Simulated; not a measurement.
# CuI2, HSE06: a self-consistent calculation at fixed positions

Program: an electronic-structure code (development build), plane waves with its own PAW datasets. The cell is a known structure type with other elements put in, at an estimated volume. It was generated, and needn't be a real material.

## Input

Lengths are in Å, energies in eV and positions fractional. Keys for the starting density, mixing and convergence are left out.

```yaml
crystal:
  lattice:
    - [4.087019, 0.0, 0.0]
    - [-2.04351, 3.539463, 0.0]
    - [0.0, 0.0, 6.751842]
  atoms:
    - { symbol: Cu, position: [0.0, 0.0, 0.0] }
    - { symbol: I, position: [0.3333, 0.6667, 0.75763] }
    - { symbol: I, position: [0.6667, 0.3333, 0.24237] }
kpoints:
  mp_grid: { grid: [3, 3, 2], shift: [0, 0, 0] }
magnetization:
  spin_polarized: false
scf:
  occupations: { method: fermi_dirac, width: 0.0284 }
hamiltonian:
  pseudopotentials: { kind: paw }
  xc: hse06
basis:
  ecutwfc: 420
```

## Result

The hybrid ran on the mesh above. Its free energy and density were then corrected to a 5×5×3 mesh, by adding the change that a PBE run showed between the two meshes.

- Free energy: -21659.2851 eV per cell, -7219.7617 eV per atom (its zero depends on the PAW datasets)
- Valence electrons: 53
- k-points at the start of the run: 8
- Spin: not polarised

Electrons near each atom are the smooth valence density's integral over a sphere (radii in Å: Cu 1.40, I 1.40). The spheres may overlap, only waves up to 11 Å⁻¹ are summed, and the values aren't ionic charges.

| Atom | Electrons |
|---|---|
| Cu 1 | 18.15 |
| I 2 | 14.99 |
| I 3 | 14.99 |

Long-wave Fourier components of the smooth valence density, as its integral over the cell times exp(-iG·r), in electrons:

| h k l | d, Å | Re | Im |
|---|---|---|---|
| 0 0 1 | 6.752 | 19.3 | 0.00 |
| 1 -1 0 | 3.539 | 4.05 | 0.00 |
| 1 0 0 | 3.539 | 4.06 | 0.00 |
| 0 1 0 | 3.539 | 4.06 | 0.00 |
| 0 0 2 | 3.376 | -6.68 | 0.00 |
| 1 -1 1 | 3.135 | -3.78 | 0.00 |
| 1 -1 -1 | 3.135 | 32.4 | 0.00 |
| 0 1 1 | 3.135 | -3.79 | 0.00 |
| 0 1 -1 | 3.135 | 32.4 | 0.00 |
| 1 0 1 | 3.135 | 32.4 | 0.00 |
| 1 0 -1 | 3.135 | -3.79 | 0.00 |
| 1 -1 2 | 2.443 | 19.9 | 0.00 |
| 1 -1 -2 | 2.443 | 22.7 | 0.00 |
| 1 0 2 | 2.443 | 22.7 | 0.00 |

This state isn't known to be the ground state.
